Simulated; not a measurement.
# P8Na2Au2, r2SCAN: a self-consistent calculation at fixed positions

Program: an electronic-structure code (development build), plane waves with its own PAW datasets. The cell is a known structure type with other elements put in, at an estimated volume, with no exact symmetry. It was generated, and needn't be a real material.

## Input

Lengths are in Å, energies in eV and positions fractional. Keys for the starting density, mixing and convergence are left out.

```yaml
crystal:
  lattice:
    - [0.22054104, 6.51072723, -0.13018098]
    - [6.15579587, 0.22054104, 0.0433469]
    - [3.14785807, 3.48669855, -5.78973244]
  atoms:
    - { symbol: P, position: [0.806442, 0.314663, 0.730181] }
    - { symbol: P, position: [0.314892, 0.464499, 0.727972] }
    - { symbol: P, position: [0.452713, 0.960721, 0.727099] }
    - { symbol: P, position: [0.946998, 0.819615, 0.72741] }
    - { symbol: P, position: [0.692702, 0.540877, 0.275374] }
    - { symbol: P, position: [0.187919, 0.692359, 0.254638] }
    - { symbol: P, position: [0.03757, 0.195721, 0.271138] }
    - { symbol: P, position: [0.545809, 0.037842, 0.270357] }
    - { symbol: Na, position: [0.249615, 0.261165, 0.497119] }
    - { symbol: Na, position: [0.7535, 0.762011, 0.503453] }
    - { symbol: Au, position: [0.49273, 0.989315, 0.01207] }
    - { symbol: Au, position: [0.996675, 0.499225, 0.005894] }
kpoints:
  mp_grid: { grid: [3, 4, 3], shift: [0.0, 0.5, 0.5] }
magnetization:
  spin_polarized: false
scf:
  occupations: { method: fermi_dirac, width: 0.0143 }
  lower_state_search: "off"
hamiltonian:
  pseudopotentials: { kind: paw }
  xc: r2scan
basis:
  ecutwfc: 500
```

## Result

- Free energy: -35365.5662 eV per cell, -2947.1305 eV per atom (its zero depends on the PAW datasets)
- Energy extrapolated to zero smearing: -35365.5651 eV per cell
- Valence electrons: 96
- k-points at the start of the run: 18
- Spin: not polarised

Electrons near each atom are the smooth valence density's integral over a sphere (radii in Å: P 1.39, Na 1.40, Au 1.40). The spheres may overlap, only waves up to 11 Å⁻¹ are summed, and the values aren't ionic charges.

| Atom | Electrons |
|---|---|
| P 1 | 4.28 |
| P 2 | 4.48 |
| P 3 | 4.25 |
| P 4 | 4.26 |
| P 5 | 4.61 |
| P 6 | 4.52 |
| P 7 | 4.46 |
| P 8 | 4.33 |
| Na 9 | 8.67 |
| Na 10 | 8.73 |
| Au 11 | 18.46 |
| Au 12 | 18.69 |

Long-wave Fourier components of the smooth valence density, as its integral over the cell times exp(-iG·r), in electrons:

| h k l | d, Å | Re | Im |
|---|---|---|---|
| 1 0 1 | 5.757 | -0.35 | -0.61 |
| 0 0 1 | 5.742 | 12.8 | -1.85 |
| 1 0 0 | 5.554 | 0.12 | 0.01 |
| 0 1 0 | 5.454 | 0.04 | 1.09 |
| 0 1 1 | 5.381 | -0.37 | 0.75 |
| 1 1 1 | 4.628 | -19.7 | -1.16 |
| 1 -1 0 | 4.315 | -19.0 | 1.13 |
| 1 1 2 | 3.635 | -40.2 | 2.08 |
| 1 1 0 | 3.573 | -40.1 | -0.75 |
| 1 -1 1 | 3.516 | -40.1 | 1.14 |
| 1 -1 -1 | 3.386 | -39.5 | -2.64 |
| 1 0 2 | 3.360 | 0.26 | 0.43 |
| 0 1 -1 | 3.273 | 0.03 | 1.32 |
| 2 0 1 | 3.247 | 28.6 | -0.41 |

This state isn't known to be the ground state.
